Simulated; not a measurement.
# Si4Li4Ca4, r2SCAN: a self-consistent calculation at fixed positions

Program: an electronic-structure code (development build), plane waves with its own PAW datasets. The cell is a known structure type with other elements put in, at an estimated volume. It was generated, and needn't be a real material.

## Input

Lengths are in Å, energies in eV and positions fractional. Keys for the starting density, mixing and convergence are left out.

```yaml
crystal:
  lattice:
    - [7.230681, 0.0, 0.0]
    - [0.0, 4.409039, 0.0]
    - [0.0, 0.0, 8.177768]
  atoms:
    - { symbol: Si, position: [0.2656, 0.25, 0.3937] }
    - { symbol: Si, position: [0.2344, 0.75, 0.8937] }
    - { symbol: Si, position: [0.7656, 0.25, 0.1063] }
    - { symbol: Si, position: [0.7344, 0.75, 0.6063] }
    - { symbol: Li, position: [0.0213, 0.25, 0.6785] }
    - { symbol: Li, position: [0.4787, 0.75, 0.1785] }
    - { symbol: Li, position: [0.5213, 0.25, 0.8215] }
    - { symbol: Li, position: [0.9787, 0.75, 0.3215] }
    - { symbol: Ca, position: [0.1488, 0.25, 0.0737] }
    - { symbol: Ca, position: [0.3512, 0.75, 0.5737] }
    - { symbol: Ca, position: [0.6488, 0.25, 0.4263] }
    - { symbol: Ca, position: [0.8512, 0.75, 0.9263] }
kpoints:
  mp_grid: { grid: [3, 4, 3], shift: [0.0, 0.5, 0.5] }
magnetization:
  spin_polarized: false
scf:
  occupations: { method: fermi_dirac }
  lower_state_search: "off"
hamiltonian:
  pseudopotentials: { kind: paw }
  xc: r2scan
basis:
  ecutwfc: 500
```

## Result

- Free energy: -10662.8307 eV per cell, -888.5692 eV per atom (its zero depends on the PAW datasets)
- Energy extrapolated to zero smearing: -10662.6527 eV per cell
- Valence electrons: 68
- k-points at the start of the run: 8
- Spin: not polarised

Electrons near each atom are the smooth valence density's integral over a sphere (radii in Å: Si 1.40, Li 1.40, Ca 1.40). The spheres may overlap, only waves up to 11 Å⁻¹ are summed, and the values aren't ionic charges.

| Atom | Electrons |
|---|---|
| Si 1 | 3.24 |
| Si 2 | 3.24 |
| Si 3 | 3.24 |
| Si 4 | 3.24 |
| Li 5 | 2.48 |
| Li 6 | 2.48 |
| Li 7 | 2.48 |
| Li 8 | 2.48 |
| Ca 9 | 8.65 |
| Ca 10 | 8.65 |
| Ca 11 | 8.65 |
| Ca 12 | 8.65 |

Long-wave Fourier components of the smooth valence density, as its integral over the cell times exp(-iG·r), in electrons:

| h k l | d, Å | Re | Im |
|---|---|---|---|
| 1 0 1 | 5.417 | 13.7 | 0.00 |
| 1 0 -1 | 5.417 | 13.7 | 0.00 |
| 0 0 2 | 4.089 | 13.4 | 0.00 |
| 0 1 1 | 3.881 | -9.38 | 0.00 |
| 0 1 -1 | 3.881 | 9.38 | 0.00 |
| 2 0 0 | 3.615 | -6.74 | 0.00 |
| 1 0 2 | 3.559 | -10.7 | 0.00 |
| 1 0 -2 | 3.559 | 10.7 | 0.00 |
| 1 1 1 | 3.420 | -12.5 | 0.00 |
| 1 1 -1 | 3.420 | -12.5 | 0.00 |
| 1 -1 1 | 3.420 | 12.5 | 0.00 |
| 1 -1 -1 | 3.420 | 12.5 | 0.00 |
| 2 0 1 | 3.307 | -7.74 | 0.00 |
| 2 0 -1 | 3.307 | 7.74 | 0.00 |

This state isn't known to be the ground state.
